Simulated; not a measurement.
# Os4Ga8, LDA: a self-consistent calculation at fixed positions

Program: an electronic-structure code (development build), plane waves with its own PAW datasets. The cell is a slab in vacuum. It was generated, and needn't be a real material.

## Input

Lengths are in Å, energies in eV and positions fractional. Keys for the starting density, mixing and convergence are left out.

```yaml
crystal:
  lattice:
    - [7.759152, 0.0, 0.0]
    - [1.133852, -4.965133, 0.0]
    - [0.0, 0.0, 21.16575249]
  atoms:
    - { symbol: Os, position: [0.059888, 0.041516, 0.40159215] }
    - { symbol: Os, position: [0.508672, 0.425543, 0.51283128] }
    - { symbol: Os, position: [0.914166, 0.587442, 0.4860844] }
    - { symbol: Os, position: [0.383814, 0.990494, 0.58998641] }
    - { symbol: Ga, position: [0.722487, 0.363756, 0.40362728] }
    - { symbol: Ga, position: [0.189198, 0.768636, 0.5070315] }
    - { symbol: Ga, position: [0.392837, 0.686773, 0.4031866] }
    - { symbol: Ga, position: [0.864692, 0.086075, 0.51254187] }
    - { symbol: Ga, position: [0.23536, 0.250376, 0.4831085] }
    - { symbol: Ga, position: [0.726064, 0.647529, 0.59286044] }
    - { symbol: Ga, position: [0.577393, 0.919129, 0.48896847] }
    - { symbol: Ga, position: [0.052994, 0.285945, 0.59840785] }
kpoints:
  mp_grid: { grid: [3, 4, 1], shift: [0.0, 0.5, 0.0] }
magnetization:
  spin_polarized: false
scf:
  occupations: { method: fermi_dirac }
  lower_state_search: "off"
hamiltonian:
  pseudopotentials: { kind: paw }
  xc: lda
efield:
  axis: 3
  dipole_correction: true
  amplitude: 0.176
basis:
  ecutwfc: 420
```

## Result

- Free energy: -74116.8347 eV per cell, -6176.4029 eV per atom (its zero depends on the PAW datasets)
- Energy extrapolated to zero smearing: -74116.6665 eV per cell
- Valence electrons: 168
- k-points at the start of the run: 6
- Spin: not polarised

Electrons near each atom are the smooth valence density's integral over a sphere (radii in Å: Os 1.40, Ga 1.40). The spheres may overlap, only waves up to 11 Å⁻¹ are summed, and the values aren't ionic charges.

| Atom | Electrons |
|---|---|
| Os 1 | 14.50 |
| Os 2 | 14.70 |
| Os 3 | 14.75 |
| Os 4 | 14.52 |
| Ga 5 | 11.88 |
| Ga 6 | 12.29 |
| Ga 7 | 11.89 |
| Ga 8 | 12.21 |
| Ga 9 | 12.30 |
| Ga 10 | 11.88 |
| Ga 11 | 12.25 |
| Ga 12 | 11.84 |

Long-wave Fourier components of the smooth valence density, as its integral over the cell times exp(-iG·r), in electrons:

| h k l | d, Å | Re | Im |
|---|---|---|---|
| 0 0 1 | 21.166 | -151 | -1.67 |
| 0 0 2 | 10.583 | 109 | 2.30 |
| 1 0 0 | 7.564 | 1.63 | -2.94 |
| 1 0 1 | 7.123 | -1.30 | 0.25 |
| 1 0 -1 | 7.123 | -0.81 | 4.60 |
| 0 0 3 | 7.055 | -57.3 | -1.61 |
| 1 0 2 | 6.154 | 0.27 | 2.57 |
| 1 0 -2 | 6.154 | -0.77 | -4.96 |
| 0 0 4 | 5.291 | 15.7 | 0.23 |
| 1 0 3 | 5.159 | 0.52 | -4.53 |
| 1 0 -3 | 5.159 | 2.21 | 4.49 |
| 0 1 0 | 4.965 | 2.47 | -2.10 |
| 0 1 1 | 4.834 | -1.51 | 2.68 |
| 0 1 -1 | 4.834 | -2.22 | 0.04 |

This state isn't known to be the ground state.
